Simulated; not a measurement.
# FeF6Rb2Na, a composed functional: a self-consistent calculation at fixed positions

Program: an electronic-structure code (development build), plane waves with its own PAW datasets. The cell is a slab in vacuum. It was generated, and needn't be a real material.

## Input

Lengths are in Å, energies in eV and positions fractional. Keys for the starting density, mixing and convergence are left out.

```yaml
crystal:
  lattice:
    - [5.861686, 0.0, 0.0]
    - [2.854764, -5.149979, 0.0]
    - [0.0, 0.0, 13.145513]
  atoms:
    - { symbol: Fe, position: [0.295604, 0.309352, 0.324651] }
    - { symbol: F, position: [0.956781, 0.461068, 0.224992] }
    - { symbol: F, position: [0.844437, 0.232138, 0.059134] }
    - { symbol: F, position: [0.263781, 0.821154, 0.030821] }
    - { symbol: F, position: [0.440977, 0.967842, 0.233624] }
    - { symbol: F, position: [0.818921, 0.811757, 0.044873] }
    - { symbol: F, position: [0.451402, 0.454982, 0.249285] }
    - { symbol: Rb, position: [0.381913, 0.236578, 0.044531] }
    - { symbol: Rb, position: [0.95594, 0.982795, 0.218059] }
    - { symbol: Na, position: [0.668284, 0.635838, 0.153681] }
kpoints:
  mp_grid: { grid: [4, 4, 1], shift: [0.0, 0.0, 0.0] }
magnetization:
  spin_polarized: true
scf:
  occupations: { method: fermi_dirac }
hamiltonian:
  pseudopotentials: { kind: paw }
  xc: { exchange: r2scan, correlation: pbe }
basis:
  ecutwfc: 500
```

## Result

- Free energy: -17389.4476 eV per cell, -1738.9448 eV per atom (its zero depends on the PAW datasets)
- Energy extrapolated to zero smearing: -17389.3959 eV per cell
- Valence electrons: 85
- k-points at the start of the run: 10
- Spin: collinear
- Total spin moment of the cell: about 5.0 μB

Electrons near each atom are the smooth valence density's integral over a sphere (radii in Å: Fe 1.40, F 0.96, Rb 1.40, Na 1.40). The spheres may overlap, only waves up to 11 Å⁻¹ are summed, and the values aren't ionic charges. The spin moments are the program's own, from other spheres that don't overlap.

| Atom | Electrons | Spin moment, μB |
|---|---|---|
| Fe 1 | 15.17 | 3.18 |
| F 2 | 6.76 | 0.05 |
| F 3 | 6.63 | 0.29 |
| F 4 | 6.53 | 0.47 |
| F 5 | 6.72 | 0.05 |
| F 6 | 6.63 | 0.28 |
| F 7 | 6.75 | 0.12 |
| Rb 8 | 7.49 | 0.00 |
| Rb 9 | 7.52 | 0.00 |
| Na 10 | 9.15 | 0.00 |

Long-wave Fourier components of the smooth valence density, as its integral over the cell times exp(-iG·r), in electrons:

| h k l | d, Å | Re | Im |
|---|---|---|---|
| 0 0 1 | 13.146 | 30.2 | -58.3 |
| 0 0 2 | 6.573 | -14.9 | -17.3 |
| 0 1 0 | 5.150 | -3.20 | -9.22 |
| 1 0 0 | 5.127 | -6.33 | -6.50 |
| 1 1 0 | 5.062 | -10.9 | 3.09 |
| 0 1 1 | 4.795 | -2.51 | 15.2 |
| 0 1 -1 | 4.795 | 15.7 | 1.51 |
| 1 0 1 | 4.776 | -3.43 | 16.2 |
| 1 0 -1 | 4.776 | 7.87 | 4.39 |
| 1 1 1 | 4.724 | 6.50 | 5.35 |
| 1 1 -1 | 4.724 | 3.78 | -16.5 |
| 0 0 3 | 4.382 | 13.8 | 5.25 |
| 0 1 2 | 4.054 | 23.1 | 3.44 |
| 0 1 -2 | 4.054 | -2.26 | 11.0 |

This state isn't known to be the ground state.
